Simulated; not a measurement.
# Pd5Eu, PBE: a self-consistent calculation at fixed positions

Program: an electronic-structure code (development build), plane waves with its own PAW datasets. The cell is a known structure type with other elements put in, then strained and with its atoms displaced. It was generated, and needn't be a real material.

## Input

Lengths are in Å, energies in eV and positions fractional. Keys for the starting density, mixing and convergence are left out.

```yaml
crystal:
  lattice:
    - [5.270605, 0.064804, 0.056567]
    - [-2.57918, 4.470278, 0.103777]
    - [0.046412, 0.125115, 4.281891]
  atoms:
    - { symbol: Pd, position: [0.341233, 0.652632, 0.987594] }
    - { symbol: Pd, position: [0.655116, 0.370785, 0.034956] }
    - { symbol: Eu, position: [0.968068, 0.966597, 0.004347] }
    - { symbol: Pd, position: [0.500493, 0.072792, 0.462798] }
    - { symbol: Pd, position: [0.555157, 0.585761, 0.478014] }
    - { symbol: Pd, position: [0.990604, 0.492689, 0.508803] }
kpoints:
  mp_grid: { grid: [4, 4, 4], shift: [0.0, 0.5, 0.0] }
magnetization:
  spin_polarized: false
scf:
  occupations: { method: fermi_dirac }
  lower_state_search: "off"
hamiltonian:
  pseudopotentials: { kind: paw }
  xc: pbe
basis:
  ecutwfc: 420
```

## Result

- Free energy: -43624.6699 eV per cell, -7270.7783 eV per atom (its zero depends on the PAW datasets)
- Energy extrapolated to zero smearing: -43624.1800 eV per cell
- Valence electrons: 107
- k-points at the start of the run: 32
- Spin: not polarised

Electrons near each atom are the smooth valence density's integral over a sphere (radii in Å: Pd 1.40, Eu 1.40). The spheres may overlap, only waves up to 11 Å⁻¹ are summed, and the values aren't ionic charges.

| Atom | Electrons |
|---|---|
| Pd 1 | 17.50 |
| Pd 2 | 17.84 |
| Eu 3 | 14.80 |
| Pd 4 | 17.71 |
| Pd 5 | 17.72 |
| Pd 6 | 17.52 |

Long-wave Fourier components of the smooth valence density, as its integral over the cell times exp(-iG·r), in electrons:

| h k l | d, Å | Re | Im |
|---|---|---|---|
| 1 0 0 | 4.594 | -17.7 | 8.33 |
| 1 -1 0 | 4.499 | -9.44 | -4.67 |
| 0 1 0 | 4.496 | -20.2 | 4.45 |
| 0 0 1 | 4.276 | -1.81 | -6.87 |
| 1 0 1 | 3.207 | 11.3 | 2.58 |
| 0 1 1 | 3.192 | 3.60 | 2.32 |
| 1 -1 -1 | 3.118 | 18.0 | 2.44 |
| 1 -1 1 | 3.082 | 9.32 | 2.68 |
| 1 0 -1 | 3.058 | 3.89 | -8.73 |
| 0 1 -1 | 3.012 | 9.09 | 3.64 |
| 2 -1 0 | 2.634 | 16.8 | 8.87 |
| 1 1 0 | 2.632 | 15.1 | -2.38 |
| 1 -2 0 | 2.579 | 22.9 | -14.0 |
| 1 1 1 | 2.305 | 35.0 | 4.85 |

This state isn't known to be the ground state.
